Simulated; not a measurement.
# Ce2O6B2, RPBE: a self-consistent calculation at fixed positions

Program: an electronic-structure code (development build), plane waves with its own PAW datasets. The cell is strained, with displaced atoms. It was generated, and needn't be a real material.

## Input

Lengths are in Å, energies in eV and positions fractional. Keys for the starting density, mixing and convergence are left out.

```yaml
crystal:
  lattice:
    - [6.381224, -0.045353, 0.069135]
    - [-0.036409, 5.097284, -0.011196]
    - [-1.216557, 0.000236, 3.922685]
  atoms:
    - { symbol: Ce, position: [0.78891, 0.23134, 0.618699] }
    - { symbol: Ce, position: [0.216651, 0.740306, 0.38634] }
    - { symbol: O, position: [0.341494, 0.228793, 0.290375] }
    - { symbol: O, position: [0.637024, 0.761136, 0.708606] }
    - { symbol: B, position: [0.227618, 0.278399, 0.997757] }
    - { symbol: B, position: [0.788235, 0.782108, 0.010162] }
    - { symbol: O, position: [0.178369, 0.036528, 0.845526] }
    - { symbol: O, position: [0.819265, 0.502613, 0.148142] }
    - { symbol: O, position: [0.847116, 0.989717, 0.19231] }
    - { symbol: O, position: [0.172205, 0.482617, 0.826641] }
kpoints:
  mp_grid: { grid: [3, 4, 5], shift: [0.0, 0.5, 0.5] }
magnetization:
  spin_polarized: false
scf:
  occupations: { method: fermi_dirac, width: 0.0315 }
  lower_state_search: "off"
hamiltonian:
  pseudopotentials: { kind: paw }
  xc: rpbe
basis:
  ecutwfc: 420
```

## Result

- Free energy: -16911.0253 eV per cell, -1691.1025 eV per atom (its zero depends on the PAW datasets)
- Energy extrapolated to zero smearing: -16910.9762 eV per cell
- Valence electrons: 66
- k-points at the start of the run: 30
- Spin: not polarised

Electrons near each atom are the smooth valence density's integral over a sphere (radii in Å: Ce 1.40, O 0.95, B 1.15). The spheres may overlap, only waves up to 11 Å⁻¹ are summed, and the values aren't ionic charges.

| Atom | Electrons |
|---|---|
| Ce 1 | 9.29 |
| Ce 2 | 9.25 |
| O 3 | 5.99 |
| O 4 | 5.88 |
| B 5 | 6.73 |
| B 6 | 5.53 |
| O 7 | 5.89 |
| O 8 | 5.76 |
| O 9 | 6.00 |
| O 10 | 6.03 |

Long-wave Fourier components of the smooth valence density, as its integral over the cell times exp(-iG·r), in electrons:

| h k l | d, Å | Re | Im |
|---|---|---|---|
| 1 0 0 | 6.115 | 9.03 | -0.94 |
| 0 1 0 | 5.097 | 1.51 | -1.38 |
| 1 -1 0 | 3.944 | 0.75 | 2.13 |
| 0 0 1 | 3.936 | 1.11 | -0.05 |
| 1 1 0 | 3.887 | -0.66 | -0.25 |
| 1 0 -1 | 3.848 | 5.45 | 0.63 |
| 0 1 -1 | 3.121 | -0.43 | -0.22 |
| 0 1 1 | 3.109 | -1.85 | -1.44 |
| 1 -1 -1 | 3.079 | 16.9 | -1.19 |
| 1 1 -1 | 3.063 | -14.9 | -0.26 |
| 2 0 0 | 3.057 | -23.5 | 0.55 |
| 1 0 1 | 2.948 | 5.31 | -1.04 |
| 2 0 -1 | 2.840 | -18.9 | -0.43 |
| 2 -1 0 | 2.639 | -8.48 | -0.11 |

This state isn't known to be the ground state.
